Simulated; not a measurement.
# MoNb2Br8, a composed functional: a self-consistent calculation at fixed positions

Program: an electronic-structure code (development build), plane waves with its own PAW datasets. The cell is a crystal's, with a point defect. It was generated, and needn't be a real material.

## Input

Lengths are in Å, energies in eV and positions fractional. Keys for the starting density, mixing and convergence are left out.

```yaml
crystal:
  lattice:
    - [-0.156446, 6.742056, -0.176288]
    - [6.932631, -0.156446, -0.035402]
    - [3.426529, 3.484206, -7.630034]
  atoms:
    - { symbol: Mo, position: [0.632761, 0.856829, 0.24648] }
    - { symbol: Nb, position: [0.827942, 0.599884, 0.776054] }
    - { symbol: Nb, position: [0.151322, 0.385477, 0.211115] }
    - { symbol: Br, position: [0.160427, 0.280927, 0.939511] }
    - { symbol: Br, position: [0.779001, 0.923268, 0.4394] }
    - { symbol: Br, position: [0.448922, 0.797026, 0.902728] }
    - { symbol: Br, position: [0.279737, 0.642234, 0.428632] }
    - { symbol: Br, position: [0.818381, 0.671006, 0.102515] }
    - { symbol: Br, position: [0.230247, 0.047651, 0.574521] }
    - { symbol: Br, position: [0.506307, 0.202191, 0.071823] }
    - { symbol: Br, position: [0.732821, 0.353588, 0.580137] }
kpoints:
  mp_grid: { grid: [3, 3, 3], shift: [0.5, 0.5, 0.5] }
magnetization:
  spin_polarized: false
scf:
  occupations: { method: gaussian, width: 0.0593 }
  lower_state_search: "off"
hamiltonian:
  pseudopotentials: { kind: paw }
  xc: { exchange: rpbe, correlation: lyp }
basis:
  ecutwfc: 420
```

## Result

- Free energy: -36389.3641 eV per cell, -3308.1240 eV per atom (its zero depends on the PAW datasets)
- Energy extrapolated to zero smearing: -36389.3424 eV per cell
- Valence electrons: 96
- k-points at the start of the run: 14
- Spin: not polarised

Electrons near each atom are the smooth valence density's integral over a sphere (radii in Å: Mo 1.40, Nb 1.40, Br 1.40). The spheres may overlap, only waves up to 11 Å⁻¹ are summed, and the values aren't ionic charges.

| Atom | Electrons |
|---|---|
| Mo 1 | 12.75 |
| Nb 2 | 10.78 |
| Nb 3 | 10.81 |
| Br 4 | 6.01 |
| Br 5 | 6.08 |
| Br 6 | 5.99 |
| Br 7 | 6.18 |
| Br 8 | 6.27 |
| Br 9 | 5.97 |
| Br 10 | 6.08 |
| Br 11 | 5.98 |

Long-wave Fourier components of the smooth valence density, as its integral over the cell times exp(-iG·r), in electrons:

| h k l | d, Å | Re | Im |
|---|---|---|---|
| 0 0 1 | 7.516 | 3.81 | -11.8 |
| 0 1 1 | 6.320 | -5.20 | -9.21 |
| 1 0 1 | 6.265 | -6.23 | 3.94 |
| 0 1 0 | 6.263 | -6.26 | 8.66 |
| 1 0 0 | 6.027 | -2.35 | 8.10 |
| 1 -1 0 | 4.942 | 4.52 | 9.23 |
| 1 1 1 | 4.719 | -1.43 | 11.7 |
| 1 -1 1 | 4.187 | 29.2 | -2.58 |
| 1 0 2 | 4.123 | -0.75 | -11.7 |
| 0 1 2 | 4.083 | -4.22 | -8.16 |
| 1 1 2 | 4.080 | 23.1 | 6.53 |
| 1 -1 -1 | 4.075 | -22.1 | 3.38 |
| 0 1 -1 | 4.037 | -6.65 | 2.84 |
| 1 0 -1 | 3.923 | 1.07 | -6.55 |

This state isn't known to be the ground state.
